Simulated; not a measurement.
# Rb2PbCl6, LDA: a self-consistent calculation at fixed positions

Program: an electronic-structure code (development build), plane waves with its own PAW datasets. The cell is strained, with displaced atoms. It was generated, and needn't be a real material.

## Input

Lengths are in Å, energies in eV and positions fractional. Keys for the starting density, mixing and convergence are left out.

```yaml
crystal:
  lattice:
    - [0.071365, 5.093636, 5.11018]
    - [5.111064, 0.104618, 5.076927]
    - [5.118917, 5.068236, 0.096765]
  atoms:
    - { symbol: Rb, position: [0.251669, 0.244265, 0.256355] }
    - { symbol: Rb, position: [0.749872, 0.747969, 0.752501] }
    - { symbol: Pb, position: [0.003986, 0.011783, 0.99376] }
    - { symbol: Cl, position: [0.751942, 0.238285, 0.241067] }
    - { symbol: Cl, position: [0.244221, 0.75412, 0.246274] }
    - { symbol: Cl, position: [0.227995, 0.759465, 0.766538] }
    - { symbol: Cl, position: [0.754968, 0.237742, 0.770839] }
    - { symbol: Cl, position: [0.234789, 0.236238, 0.766459] }
    - { symbol: Cl, position: [0.757539, 0.76348, 0.234651] }
kpoints:
  mp_grid: { grid: [3, 3, 3], shift: [0.5, 0.5, 0.5] }
magnetization:
  spin_polarized: false
scf:
  occupations: { method: methfessel_paxton, width: 0.0126 }
  lower_state_search: "off"
hamiltonian:
  pseudopotentials: { kind: paw }
  xc: lda
basis:
  ecutwfc: 420
```

## Result

- Free energy: -24219.3414 eV per cell, -2691.0379 eV per atom (its zero depends on the PAW datasets)
- Energy extrapolated to zero smearing: -24219.3414 eV per cell
- Valence electrons: 74
- k-points at the start of the run: 14
- Spin: not polarised

Electrons near each atom are the smooth valence density's integral over a sphere (radii in Å: Rb 1.40, Pb 1.40, Cl 1.28). The spheres may overlap, only waves up to 11 Å⁻¹ are summed, and the values aren't ionic charges.

| Atom | Electrons |
|---|---|
| Rb 1 | 7.42 |
| Rb 2 | 7.42 |
| Pb 3 | 12.33 |
| Cl 4 | 6.21 |
| Cl 5 | 6.19 |
| Cl 6 | 6.20 |
| Cl 7 | 6.23 |
| Cl 8 | 6.26 |
| Cl 9 | 6.18 |

Long-wave Fourier components of the smooth valence density, as the integral over the cell of the density times exp(-iG·r), in electrons:

| h k l | d, Å | Re | Im |
|---|---|---|---|
| 1 1 1 | 5.937 | 13.7 | -0.58 |
| 1 0 0 | 5.827 | 13.4 | -0.16 |
| 0 0 1 | 5.787 | 14.2 | 0.30 |
| 0 1 0 | 5.775 | 13.8 | -0.72 |
| 0 1 1 | 5.079 | 8.84 | -0.49 |
| 1 1 0 | 5.044 | 8.79 | -0.51 |
| 1 0 1 | 5.027 | 8.76 | 1.80 |
| 2 1 1 | 3.607 | 10.1 | -0.13 |
| 1 2 1 | 3.601 | 10.2 | -1.67 |
| 1 1 2 | 3.601 | 10.3 | 0.10 |
| 1 0 -1 | 3.557 | 10.2 | -0.82 |
| 1 -1 0 | 3.545 | 10.1 | 0.05 |
| 0 1 -1 | 3.516 | 10.1 | -0.90 |
| 1 2 2 | 3.089 | 6.87 | -0.81 |

This state isn't known to be the ground state.
